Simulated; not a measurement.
# Zr2Mo4, PBE +U: a self-consistent calculation at fixed positions

Program: an electronic-structure code (development build), plane waves with its own PAW datasets. The cell is strained, with displaced atoms. It was generated, and needn't be a real material.

## Input

Lengths are in Å, energies in eV and positions fractional. Keys for the starting density, mixing and convergence are left out.

```yaml
crystal:
  lattice:
    - [0.013722, 3.692415, 3.702482]
    - [3.696329, -0.002611, 3.718814]
    - [3.715326, 3.727745, -0.021608]
  atoms:
    - { symbol: Zr, position: [0.991622, 0.000489, 0.00748] }
    - { symbol: Zr, position: [0.246049, 0.253824, 0.241019] }
    - { symbol: Mo, position: [0.630135, 0.625821, 0.616114] }
    - { symbol: Mo, position: [0.130795, 0.611567, 0.624725] }
    - { symbol: Mo, position: [0.625367, 0.614674, 0.132046] }
    - { symbol: Mo, position: [0.633649, 0.1203, 0.623309] }
kpoints:
  mp_grid: { grid: [4, 4, 4], shift: [0.5, 0.0, 0.5] }
magnetization:
  spin_polarized: false
scf:
  occupations: { method: fermi_dirac }
  lower_state_search: "off"
hamiltonian:
  pseudopotentials: { kind: paw }
  xc: pbe
  hubbard:
    projectors: all-electron-ortho-atomic
    sites: [{ species: Mo, l: d, u_eff: 2.45 }]
basis:
  ecutwfc: 420
```

## Result

- Free energy: -28180.0508 eV per cell, -4696.6751 eV per atom (its zero depends on the PAW datasets)
- Energy extrapolated to zero smearing: -28180.0018 eV per cell
- Valence electrons: 80
- k-points at the start of the run: 32
- Spin: not polarised

Electrons near each atom are the smooth valence density's integral over a sphere (radii in Å: Zr 1.40, Mo 1.40). The spheres may overlap, only waves up to 11 Å⁻¹ are summed, and the values aren't ionic charges.

| Atom | Electrons |
|---|---|
| Zr 1 | 10.11 |
| Zr 2 | 10.12 |
| Mo 3 | 13.07 |
| Mo 4 | 13.08 |
| Mo 5 | 13.07 |
| Mo 6 | 13.07 |

Eigenvalues of the Hubbard occupation matrices (for one spin):

- Mo 3 4d: 0.49 0.51 0.52 0.59 0.59
- Mo 4 4d: 0.49 0.51 0.51 0.59 0.60
- Mo 5 4d: 0.49 0.51 0.52 0.59 0.59
- Mo 6 4d: 0.49 0.51 0.52 0.59 0.59

Long-wave Fourier components of the smooth valence density, as its integral over the cell times exp(-iG·r), in electrons:

| h k l | d, Å | Re | Im |
|---|---|---|---|
| 0 0 1 | 4.314 | -6.69 | 5.12 |
| 0 1 0 | 4.284 | -7.31 | 5.41 |
| 1 1 1 | 4.281 | -6.52 | -6.55 |
| 1 0 0 | 4.259 | -5.71 | 7.10 |
| 1 1 0 | 3.721 | 0.01 | 0.37 |
| 1 0 1 | 3.711 | 0.60 | -0.56 |
| 0 1 1 | 3.699 | 0.71 | -0.57 |
| 0 1 -1 | 2.641 | 9.98 | -0.90 |
| 1 1 2 | 2.631 | 9.91 | 0.36 |
| 1 0 -1 | 2.625 | 9.83 | -0.71 |
| 1 2 1 | 2.622 | 9.78 | 1.40 |
| 2 1 1 | 2.615 | 9.81 | 0.34 |
| 1 -1 0 | 2.608 | 9.85 | 1.23 |
| 1 1 -1 | 2.251 | 11.9 | -10.2 |

This state isn't known to be the ground state.
